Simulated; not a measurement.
# Se4Cu4Ce4O4, a composed functional: a self-consistent calculation at fixed positions

Program: an electronic-structure code (development build), plane waves with its own PAW datasets. The cell is a slab in vacuum. It was generated, and needn't be a real material.

## Input

Lengths are in Å, energies in eV and positions fractional. Keys for the starting density, mixing and convergence are left out.

```yaml
crystal:
  lattice:
    - [3.933627, 0.0, 0.0]
    - [0.550926, 9.598921, 0.0]
    - [0.0, 0.0, 15.180475]
  atoms:
    - { symbol: Se, position: [0.236564, 0.506501, 0.220111] }
    - { symbol: Se, position: [0.192369, 0.329945, 0.446961] }
    - { symbol: Se, position: [0.753789, 0.320552, 0.018567] }
    - { symbol: Se, position: [0.697789, 0.138096, 0.251932] }
    - { symbol: Cu, position: [0.728678, 0.365239, 0.178835] }
    - { symbol: Cu, position: [0.704684, 0.188686, 0.40801] }
    - { symbol: Cu, position: [0.223624, 0.454976, 0.061517] }
    - { symbol: Cu, position: [0.230074, 0.283129, 0.292985] }
    - { symbol: Ce, position: [0.247659, 0.081082, 0.092156] }
    - { symbol: Ce, position: [0.215196, 0.906402, 0.333144] }
    - { symbol: Ce, position: [0.729044, 0.74121, 0.14046] }
    - { symbol: Ce, position: [0.696435, 0.574096, 0.376705] }
    - { symbol: O, position: [0.74145, 0.954538, 0.056994] }
    - { symbol: O, position: [0.701031, 0.776553, 0.292589] }
    - { symbol: O, position: [0.236734, 0.866008, 0.172985] }
    - { symbol: O, position: [0.198157, 0.696303, 0.407054] }
kpoints:
  mp_grid: { grid: [5, 2, 1], shift: [0.5, 0.5, 0.0] }
magnetization:
  spin_polarized: false
scf:
  occupations: { method: fermi_dirac, width: 0.0509 }
  lower_state_search: "off"
hamiltonian:
  pseudopotentials: { kind: paw }
  xc: { exchange: { rpw86: 0.29, b88: 0.71 }, correlation: pbe }
basis:
  ecutwfc: 420
```

## Result

- Free energy: -77241.9032 eV per cell, -4827.6190 eV per atom (its zero depends on the PAW datasets)
- Energy extrapolated to zero smearing: -77241.7279 eV per cell
- Valence electrons: 212
- k-points at the start of the run: 5
- Spin: not polarised

Electrons near each atom are the smooth valence density's integral over a sphere (radii in Å: Se 1.40, Cu 1.40, Ce 1.40, O 0.95). The spheres may overlap, only waves up to 11 Å⁻¹ are summed, and the values aren't ionic charges.

| Atom | Electrons |
|---|---|
| Se 1 | 15.26 |
| Se 2 | 15.09 |
| Se 3 | 15.08 |
| Se 4 | 15.26 |
| Cu 5 | 18.68 |
| Cu 6 | 18.50 |
| Cu 7 | 18.49 |
| Cu 8 | 18.77 |
| Ce 9 | 9.32 |
| Ce 10 | 9.35 |
| Ce 11 | 9.37 |
| Ce 12 | 9.37 |
| O 13 | 5.60 |
| O 14 | 5.70 |
| O 15 | 5.68 |
| O 16 | 5.65 |

Long-wave Fourier components of the smooth valence density, as the integral over the cell of the density times exp(-iG·r), in electrons:

| h k l | d, Å | Re | Im |
|---|---|---|---|
| 0 0 1 | 15.181 | 13.0 | -140 |
| 0 1 0 | 9.599 | -29.5 | -58.9 |
| 0 1 1 | 8.113 | -41.8 | 16.0 |
| 0 1 -1 | 8.113 | 20.2 | -13.6 |
| 0 0 2 | 7.590 | -13.6 | -0.83 |
| 0 1 2 | 5.954 | 1.81 | 2.14 |
| 0 1 -2 | 5.954 | -15.2 | -20.5 |
| 0 0 3 | 5.060 | 11.3 | -31.5 |
| 0 2 0 | 4.800 | -21.4 | 28.7 |
| 0 2 1 | 4.576 | 42.5 | 40.1 |
| 0 2 -1 | 4.576 | 17.8 | 11.3 |
| 0 1 3 | 4.476 | 3.22 | -2.46 |
| 0 1 -3 | 4.476 | 13.7 | -13.0 |
| 0 2 2 | 4.056 | 27.2 | -23.6 |

This state isn't known to be the ground state. Spin polarisation was switched off, and a magnetic state may lie much lower.
